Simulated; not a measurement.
# Sr2ReO6Mg, PBEsol: a self-consistent calculation at fixed positions

Program: an electronic-structure code (development build), plane waves with its own PAW datasets. The cell is a known structure type with other elements put in, at an estimated volume. It was generated, and needn't be a real material.

## Input

Lengths are in Å, energies in eV and positions fractional. Keys for the starting density, mixing and convergence are left out.

```yaml
crystal:
  lattice:
    - [0.0, 3.88739, 3.88739]
    - [3.88739, 0.0, 3.88739]
    - [3.88739, 3.88739, 0.0]
  atoms:
    - { symbol: Sr, position: [0.25, 0.25, 0.25] }
    - { symbol: Sr, position: [0.75, 0.75, 0.75] }
    - { symbol: Re, position: [0.0, 0.0, 0.0] }
    - { symbol: O, position: [0.7575, 0.2425, 0.2425] }
    - { symbol: O, position: [0.2425, 0.7575, 0.2425] }
    - { symbol: O, position: [0.2425, 0.7575, 0.7575] }
    - { symbol: O, position: [0.7575, 0.2425, 0.7575] }
    - { symbol: O, position: [0.2425, 0.2425, 0.7575] }
    - { symbol: O, position: [0.7575, 0.7575, 0.2425] }
    - { symbol: Mg, position: [0.5, 0.5, 0.5] }
kpoints:
  mp_grid: { grid: [4, 4, 4], shift: [0.0, 0.0, 0.0] }
magnetization:
  spin_polarized: true
  magnetic_field: 81.95
scf:
  occupations: { method: fermi_dirac }
hamiltonian:
  pseudopotentials: { kind: paw }
  xc: pbesol
basis:
  ecutwfc: 420
```

## Result

- Free energy: -23009.0068 eV per cell, -2300.9007 eV per atom (its zero depends on the PAW datasets)
- Energy extrapolated to zero smearing: -23008.9422 eV per cell
- Valence electrons: 81
- k-points at the start of the run: 8
- Spin: collinear
- Total spin moment of the cell: about 0.2 μB

Electrons near each atom are the smooth valence density's integral over a sphere (radii in Å: Sr 1.40, Re 1.40, O 0.95, Mg 1.40). The spheres may overlap, only waves up to 11 Å⁻¹ are summed, and the values aren't ionic charges. The spin moments are the program's own, from other spheres that don't overlap.

| Atom | Electrons | Spin moment, μB |
|---|---|---|
| Sr 1 | 8.07 | 0.00 |
| Sr 2 | 8.07 | 0.00 |
| Re 3 | 15.16 | 0.07 |
| O 4 | 5.77 | 0.01 |
| O 5 | 5.77 | 0.01 |
| O 6 | 5.77 | 0.01 |
| O 7 | 5.77 | 0.01 |
| O 8 | 5.77 | 0.01 |
| O 9 | 5.77 | 0.01 |
| Mg 10 | 10.20 | 0.00 |

Long-wave Fourier components of the smooth valence density, as its integral over the cell times exp(-iG·r), in electrons:

| h k l | d, Å | Re | Im |
|---|---|---|---|
| 0 0 1 | 4.489 | 4.15 | 0.00 |
| 0 1 0 | 4.489 | 4.15 | 0.00 |
| 1 0 0 | 4.489 | 4.15 | 0.00 |
| 1 1 1 | 4.489 | 4.15 | 0.00 |
| 0 1 1 | 3.887 | 16.1 | 0.00 |
| 1 0 1 | 3.887 | 16.1 | 0.00 |
| 1 1 0 | 3.887 | 16.1 | 0.00 |
| 1 2 1 | 2.749 | 14.0 | 0.00 |
| 2 1 1 | 2.749 | 14.0 | 0.00 |
| 0 1 -1 | 2.749 | 14.0 | 0.00 |
| 1 0 -1 | 2.749 | 14.0 | 0.00 |
| 1 1 2 | 2.749 | 14.0 | 0.00 |
| 1 -1 0 | 2.749 | 14.0 | 0.00 |
| 0 1 2 | 2.344 | -0.76 | 0.00 |

This state isn't known to be the ground state.
